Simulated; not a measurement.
# FeO3Ba, a composed functional: a self-consistent calculation at fixed positions

Program: an electronic-structure code (development build), plane waves with its own PAW datasets. The cell is strained, with displaced atoms. It was generated, and needn't be a real material.

## Input

Lengths are in Å, energies in eV and positions fractional. Keys for the starting density, mixing and convergence are left out.

```yaml
crystal:
  lattice:
    - [3.983336, 0.003428, 0.036636]
    - [0.003428, 3.905963, 0.043681]
    - [0.036636, 0.043681, 4.006989]
  atoms:
    - { symbol: Fe, position: [0.476826, 0.511804, 0.516847], spin: 4.0 }
    - { symbol: O, position: [0.500782, 0.494324, 0.993166] }
    - { symbol: O, position: [0.000762, 0.494458, 0.4998] }
    - { symbol: O, position: [0.508948, 0.993862, 0.506717] }
    - { symbol: Ba, position: [0.005774, 0.00331, 0.026343] }
kpoints:
  mp_grid: { grid: [3, 3, 3], shift: [0, 0, 0] }
magnetization:
  spin_polarized: true
scf:
  occupations: { method: fermi_dirac }
hamiltonian:
  pseudopotentials: { kind: paw }
  xc:
    exchange: pbe
    correlation: pbe
    exx: { coeff: 0.179, omega: 0.339 }
basis:
  ecutwfc: 420
```

## Result

The hybrid ran on the mesh above. Its free energy and density were then corrected to a 5×5×5 mesh, by adding the change that a PBE run showed between the two meshes.

- Free energy: -12136.1936 eV per cell, -2427.2387 eV per atom (its zero depends on the PAW datasets)
- Valence electrons: 44
- k-points at the start of the run: 14
- Spin: collinear
- Total spin moment of the cell: about 3.9 μB

Electrons near each atom are the smooth valence density's integral over a sphere (radii in Å: Fe 1.40, O 0.95, Ba 1.40). The spheres may overlap, only waves up to 11 Å⁻¹ are summed, and the values aren't ionic charges. The spin moments are the program's own, from other spheres that don't overlap.

| Atom | Electrons | Spin moment, μB |
|---|---|---|
| Fe 1 | 16.13 | 3.34 |
| O 2 | 5.66 | 0.07 |
| O 3 | 5.67 | 0.08 |
| O 4 | 5.68 | 0.09 |
| Ba 5 | 7.45 | 0.01 |

Long-wave Fourier components of the smooth valence density, as the integral over the cell of the density times exp(-iG·r), in electrons:

| h k l | d, Å | Re | Im |
|---|---|---|---|
| 0 0 1 | 4.006 | -12.6 | 0.92 |
| 1 0 0 | 3.983 | -12.4 | -1.75 |
| 0 1 0 | 3.905 | -12.5 | 0.67 |
| 1 0 1 | 2.851 | 9.44 | -0.77 |
| 0 1 1 | 2.828 | 9.25 | -2.69 |
| 1 0 -1 | 2.799 | 9.00 | 3.25 |
| 1 1 0 | 2.791 | 9.30 | 0.68 |
| 1 -1 0 | 2.787 | 9.08 | 2.71 |
| 0 1 -1 | 2.766 | 9.23 | 0.59 |
| 1 1 1 | 2.321 | 3.23 | 0.10 |
| 1 -1 -1 | 2.291 | 3.59 | -3.41 |
| 1 -1 1 | 2.284 | 3.10 | -2.00 |
| 1 1 -1 | 2.260 | 3.12 | -1.33 |
| 0 0 2 | 2.003 | 18.1 | -2.03 |

This state isn't known to be the ground state. The atoms' spin moments are those before the correction to the finer mesh. A hybrid can settle in a wrong state on a partly filled d or f shell, so these values are doubtful.
